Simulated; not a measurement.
# MnNiRuV, PBE: a self-consistent calculation at fixed positions

Program: an electronic-structure code (development build), plane waves with its own PAW datasets. The cell is a known structure type with other elements put in, at an estimated volume. It was generated, and needn't be a real material.

## Input

Lengths are in Å, energies in eV and positions fractional. Keys for the starting density, mixing and convergence are left out.

```yaml
crystal:
  lattice:
    - [3.71653954, 0.0, 0.0]
    - [0.0, 3.71653954, 0.0]
    - [0.0, 0.0, 3.71653954]
  atoms:
    - { symbol: Mn, position: [0.0, 0.0, 0.0], spin: 3.26, spin_axis: [0.0, 0.0, 1.0] }
    - { symbol: Ni, position: [0.0, 0.5, 0.5], spin: 1.45, spin_axis: [1.0, 0.0, 0.0] }
    - { symbol: Ru, position: [0.5, 0.0, 0.5] }
    - { symbol: V, position: [0.5, 0.5, 0.0] }
kpoints:
  mp_grid: { grid: [5, 5, 5], shift: [0.0, 0.0, 0.0] }
magnetization:
  noncollinear: true
  spin_orbit: false
scf:
  occupations: { method: fermi_dirac, width: 0.055 }
hamiltonian:
  pseudopotentials: { kind: paw }
  xc: pbe
basis:
  ecutwfc: 420
```

## Result

The moments were held by a constraint that the input above leaves out: spin_locking {"lock_directions": true}.

- Free energy: -18530.1796 eV per cell, -4632.5449 eV per atom (its zero depends on the PAW datasets)
- Energy extrapolated to zero smearing: -18530.1527 eV per cell
- Valence electrons: 62
- k-points at the start of the run: 27
- Spin: spinor wavefunctions
- Total spin moment of the cell: about (0.0, 0.0, 1.4) μB

Electrons near each atom are the smooth valence density's integral over a sphere (radii in Å: Mn 1.40, Ni 1.38, Ru 1.40, V 1.40). The spheres may overlap, only waves up to 11 Å⁻¹ are summed, and the values aren't ionic charges. The spin moments are the program's own, under a smooth weight round each atom that overlaps its neighbours', so an atom can show some of a neighbour's spin and they needn't add up to the total.

| Atom | Electrons | Spin moment (x, y, z), μB |
|---|---|---|
| Mn 1 | 14.75 | 0.00, 0.00, 1.94 |
| Ni 2 | 17.97 | 0.00, 0.00, 0.00 |
| Ru 3 | 15.31 | 0.00, 0.00, 0.03 |
| V 4 | 12.40 | 0.00, 0.00, -0.64 |

Long-wave Fourier components of the smooth valence density, as its integral over the cell times exp(-iG·r), in electrons:

| h k l | d, Å | Re | Im |
|---|---|---|---|
| 0 0 1 | 3.716 | -5.03 | 0.00 |
| 0 1 0 | 3.716 | -1.37 | 0.00 |
| 1 0 0 | 3.716 | 5.60 | 0.00 |
| 0 1 1 | 2.628 | 6.28 | 0.00 |
| 0 1 -1 | 2.628 | 6.28 | 0.00 |
| 1 0 1 | 2.628 | -2.24 | 0.00 |
| 1 0 -1 | 2.628 | -2.24 | 0.00 |
| 1 1 0 | 2.628 | -4.14 | 0.00 |
| 1 -1 0 | 2.628 | -4.14 | 0.00 |
| 1 1 1 | 2.146 | 31.5 | 0.00 |
| 1 1 -1 | 2.146 | 31.5 | 0.00 |
| 1 -1 1 | 2.146 | 31.5 | 0.00 |
| 1 -1 -1 | 2.146 | 31.5 | 0.00 |
| 0 0 2 | 1.858 | 26.8 | 0.00 |
